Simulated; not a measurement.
# K2Sb2Al2Ga7, r2SCAN: a self-consistent calculation at fixed positions

Program: an electronic-structure code (development build), plane waves with its own PAW datasets. The cell is a known structure type with other elements put in, at an estimated volume. It was generated, and needn't be a real material.

## Input

Lengths are in Å, energies in eV and positions fractional. Keys for the starting density, mixing and convergence are left out.

```yaml
crystal:
  lattice:
    - [6.197959, 0.0, 0.0]
    - [-3.098979, 5.367592, 0.0]
    - [0.0, 0.0, 8.852655]
  atoms:
    - { symbol: K, position: [0.33333, 0.66667, 0.58969] }
    - { symbol: K, position: [0.66667, 0.33333, 0.41031] }
    - { symbol: Sb, position: [0.33333, 0.66667, 0.15516] }
    - { symbol: Sb, position: [0.66667, 0.33333, 0.84484] }
    - { symbol: Al, position: [0.0, 0.0, 0.21158] }
    - { symbol: Al, position: [0.0, 0.0, 0.78842] }
    - { symbol: Ga, position: [0.16874, 0.83126, 0.2895] }
    - { symbol: Ga, position: [0.16874, 0.33748, 0.2895] }
    - { symbol: Ga, position: [0.66252, 0.83126, 0.2895] }
    - { symbol: Ga, position: [0.83126, 0.16874, 0.7105] }
    - { symbol: Ga, position: [0.33748, 0.16874, 0.7105] }
    - { symbol: Ga, position: [0.83126, 0.66252, 0.7105] }
    - { symbol: Ga, position: [0.0, 0.0, 0.0] }
kpoints:
  mp_grid: { grid: [4, 4, 2], shift: [0.0, 0.0, 0.0] }
magnetization:
  spin_polarized: false
scf:
  occupations: { method: fermi_dirac, width: 0.0125 }
  lower_state_search: "off"
hamiltonian:
  pseudopotentials: { kind: paw }
  xc: r2scan
basis:
  ecutwfc: 500
```

## Result

- Free energy: -43665.0427 eV per cell, -3358.8494 eV per atom (its zero depends on the PAW datasets)
- Energy extrapolated to zero smearing: -43665.0402 eV per cell
- Valence electrons: 145
- k-points at the start of the run: 8
- Spin: not polarised

Electrons near each atom are the smooth valence density's integral over a sphere (radii in Å: K 1.40, Sb 1.40, Al 1.40, Ga 1.40). The spheres may overlap, only waves up to 11 Å⁻¹ are summed, and the values aren't ionic charges.

| Atom | Electrons |
|---|---|
| K 1 | 7.98 |
| K 2 | 7.98 |
| Sb 3 | 14.00 |
| Sb 4 | 14.00 |
| Al 5 | 4.45 |
| Al 6 | 4.45 |
| Ga 7 | 12.77 |
| Ga 8 | 12.77 |
| Ga 9 | 12.77 |
| Ga 10 | 12.77 |
| Ga 11 | 12.77 |
| Ga 12 | 12.77 |
| Ga 13 | 12.70 |

Long-wave Fourier components of the smooth valence density, as its integral over the cell times exp(-iG·r), in electrons:

| h k l | d, Å | Re | Im |
|---|---|---|---|
| 0 0 1 | 8.853 | -2.92 | 0.00 |
| 0 1 0 | 5.368 | 6.15 | 0.00 |
| 1 0 0 | 5.368 | 6.15 | 0.00 |
| 1 -1 0 | 5.368 | 6.15 | 0.00 |
| 0 1 1 | 4.590 | 37.7 | 0.00 |
| 0 1 -1 | 4.590 | -21.1 | 0.00 |
| 1 -1 1 | 4.590 | 37.7 | 0.00 |
| 1 -1 -1 | 4.590 | -21.1 | 0.00 |
| 1 0 1 | 4.590 | -21.1 | 0.00 |
| 1 0 -1 | 4.590 | 37.7 | 0.00 |
| 0 0 2 | 4.426 | -51.4 | 0.00 |
| 0 1 2 | 3.415 | 17.9 | 0.00 |
| 0 1 -2 | 3.415 | -14.8 | 0.00 |
| 1 -1 2 | 3.415 | 17.9 | 0.00 |

This state isn't known to be the ground state.
